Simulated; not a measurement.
# FLaPd2K2O6, r2SCAN: a self-consistent calculation at fixed positions

Program: an electronic-structure code (development build), plane waves with its own PAW datasets. The cell is a crystal's, with a point defect. It was generated, and needn't be a real material.

## Input

Lengths are in Å, energies in eV and positions fractional. Keys for the starting density, mixing and convergence are left out.

```yaml
crystal:
  lattice:
    - [0.059567, 3.868226, 0.038933]
    - [6.454948, -1.833764, 0.051863]
    - [1.862905, -0.040029, -7.011698]
  atoms:
    - { symbol: F, position: [0.701923, 0.315172, 0.936124] }
    - { symbol: La, position: [0.363448, 0.698463, 0.089937] }
    - { symbol: Pd, position: [0.953362, 0.999966, 0.232217] }
    - { symbol: Pd, position: [0.071588, 0.99174, 0.751956] }
    - { symbol: K, position: [0.345936, 0.730695, 0.597684] }
    - { symbol: K, position: [0.616964, 0.272093, 0.402389] }
    - { symbol: O, position: [0.795444, 0.63099, 0.869487] }
    - { symbol: O, position: [0.234266, 0.347753, 0.109322] }
    - { symbol: O, position: [0.567069, 0.95572, 0.785497] }
    - { symbol: O, position: [0.539653, 0.004906, 0.194406] }
    - { symbol: O, position: [0.142139, 0.283996, 0.704182] }
    - { symbol: O, position: [0.839701, 0.685201, 0.294689] }
kpoints:
  mp_grid: { grid: [5, 3, 3], shift: [0.0, 0.0, 0.5] }
magnetization:
  spin_polarized: false
scf:
  occupations: { method: fermi_dirac }
  lower_state_search: "off"
hamiltonian:
  pseudopotentials: { kind: paw }
  xc: r2scan
basis:
  ecutwfc: 500
```

## Result

- Free energy: -27533.0339 eV per cell, -2294.4195 eV per atom (its zero depends on the PAW datasets)
- Energy extrapolated to zero smearing: -27532.8522 eV per cell
- Valence electrons: 108
- k-points at the start of the run: 23
- Spin: not polarised

Electrons near each atom are the smooth valence density's integral over a sphere (radii in Å: F 0.96, La 1.40, Pd 1.40, K 1.40, O 0.95). The spheres may overlap, only waves up to 11 Å⁻¹ are summed, and the values aren't ionic charges.

| Atom | Electrons |
|---|---|
| F 1 | 6.45 |
| La 2 | 8.39 |
| Pd 3 | 18.20 |
| Pd 4 | 17.75 |
| K 5 | 8.01 |
| K 6 | 7.93 |
| O 7 | 5.44 |
| O 8 | 5.48 |
| O 9 | 5.73 |
| O 10 | 5.94 |
| O 11 | 5.47 |
| O 12 | 5.69 |

Long-wave Fourier components of the smooth valence density, as its integral over the cell times exp(-iG·r), in electrons:

| h k l | d, Å | Re | Im |
|---|---|---|---|
| 0 0 1 | 7.031 | 11.3 | -1.16 |
| 0 1 0 | 6.283 | 25.1 | 3.19 |
| 0 1 1 | 5.391 | -2.24 | 0.92 |
| 0 1 -1 | 4.199 | -1.73 | -1.11 |
| 1 0 0 | 3.732 | 9.73 | 2.17 |
| 1 -1 0 | 3.660 | 12.7 | 0.21 |
| 0 0 2 | 3.515 | -30.8 | -3.95 |
| 0 1 2 | 3.452 | -27.6 | -9.13 |
| 1 -1 -1 | 3.373 | -2.31 | 3.40 |
| 1 0 1 | 3.373 | 10.3 | 5.11 |
| 1 0 -1 | 3.225 | -9.50 | 1.23 |
| 0 2 1 | 3.174 | 2.06 | 2.21 |
| 0 2 0 | 3.141 | 5.43 | 3.31 |
| 1 -1 1 | 3.132 | 5.48 | 0.14 |

This state isn't known to be the ground state.
